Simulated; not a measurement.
# Sn2Zr6, a composed functional: a self-consistent calculation at fixed positions

Program: an electronic-structure code (development build), plane waves with its own PAW datasets. The cell matches entry 1528001 of the Crystallography Open Database, at 0.993 times its volume per atom.

## Input

Lengths are in Å, energies in eV and positions fractional. Keys for the starting density, mixing and convergence are left out.

```yaml
crystal:
  lattice:
    - [5.616294, 0.0, 0.0]
    - [0.0, 5.616294, 0.0]
    - [0.0, 0.0, 5.616294]
  atoms:
    - { symbol: Sn, position: [0.0, 0.0, 0.0] }
    - { symbol: Sn, position: [0.5, 0.5, 0.5] }
    - { symbol: Zr, position: [0.25, 0.0, 0.5] }
    - { symbol: Zr, position: [0.5, 0.75, 0.0] }
    - { symbol: Zr, position: [0.75, 0.0, 0.5] }
    - { symbol: Zr, position: [0.5, 0.25, 0.0] }
    - { symbol: Zr, position: [0.0, 0.5, 0.75] }
    - { symbol: Zr, position: [0.0, 0.5, 0.25] }
kpoints:
  mp_grid: { grid: [2, 2, 2], shift: [0, 0, 0] }
magnetization:
  spin_polarized: false
scf:
  occupations: { method: fermi_dirac }
hamiltonian:
  pseudopotentials: { kind: paw }
  xc:
    exchange: pbe
    correlation: pbe
    exx: { coeff: 0.118, omega: 0.269 }
basis:
  ecutwfc: 420
```

## Result

The hybrid ran on the mesh above. Its free energy and density were then corrected to a 3×3×3 mesh, by adding the change that a PBE run showed between the two meshes.

- Free energy: -37164.5653 eV per cell, -4645.5707 eV per atom (its zero depends on the PAW datasets)
- Valence electrons: 100
- k-points at the start of the run: 4
- Spin: not polarised

Electrons near each atom are the smooth valence density's integral over a sphere (radii in Å: Sn 1.40, Zr 1.40). The spheres may overlap, only waves up to 11 Å⁻¹ are summed, and the values aren't ionic charges.

| Atom | Electrons |
|---|---|
| Sn 1 | 12.44 |
| Sn 2 | 12.44 |
| Zr 3 | 10.10 |
| Zr 4 | 10.10 |
| Zr 5 | 10.10 |
| Zr 6 | 10.10 |
| Zr 7 | 10.10 |
| Zr 8 | 10.10 |

Long-wave Fourier components of the smooth valence density, as its integral over the cell times exp(-iG·r), in electrons:

| h k l | d, Å | Re | Im |
|---|---|---|---|
| 0 1 1 | 3.971 | 4.43 | 0.00 |
| 0 1 -1 | 3.971 | 4.43 | 0.00 |
| 1 0 1 | 3.971 | 4.43 | 0.00 |
| 1 0 -1 | 3.971 | 4.43 | 0.00 |
| 1 1 0 | 3.971 | 4.43 | 0.00 |
| 1 -1 0 | 3.971 | 4.43 | 0.00 |
| 0 0 2 | 2.808 | 26.5 | 0.00 |
| 0 2 0 | 2.808 | 26.5 | 0.00 |
| 2 0 0 | 2.808 | 26.5 | 0.00 |
| 0 1 2 | 2.512 | 18.5 | 0.00 |
| 0 1 -2 | 2.512 | 18.5 | 0.00 |
| 0 2 1 | 2.512 | -18.5 | 0.00 |
| 0 2 -1 | 2.512 | -18.5 | 0.00 |
| 1 0 2 | 2.512 | -18.5 | 0.00 |

This state isn't known to be the ground state.
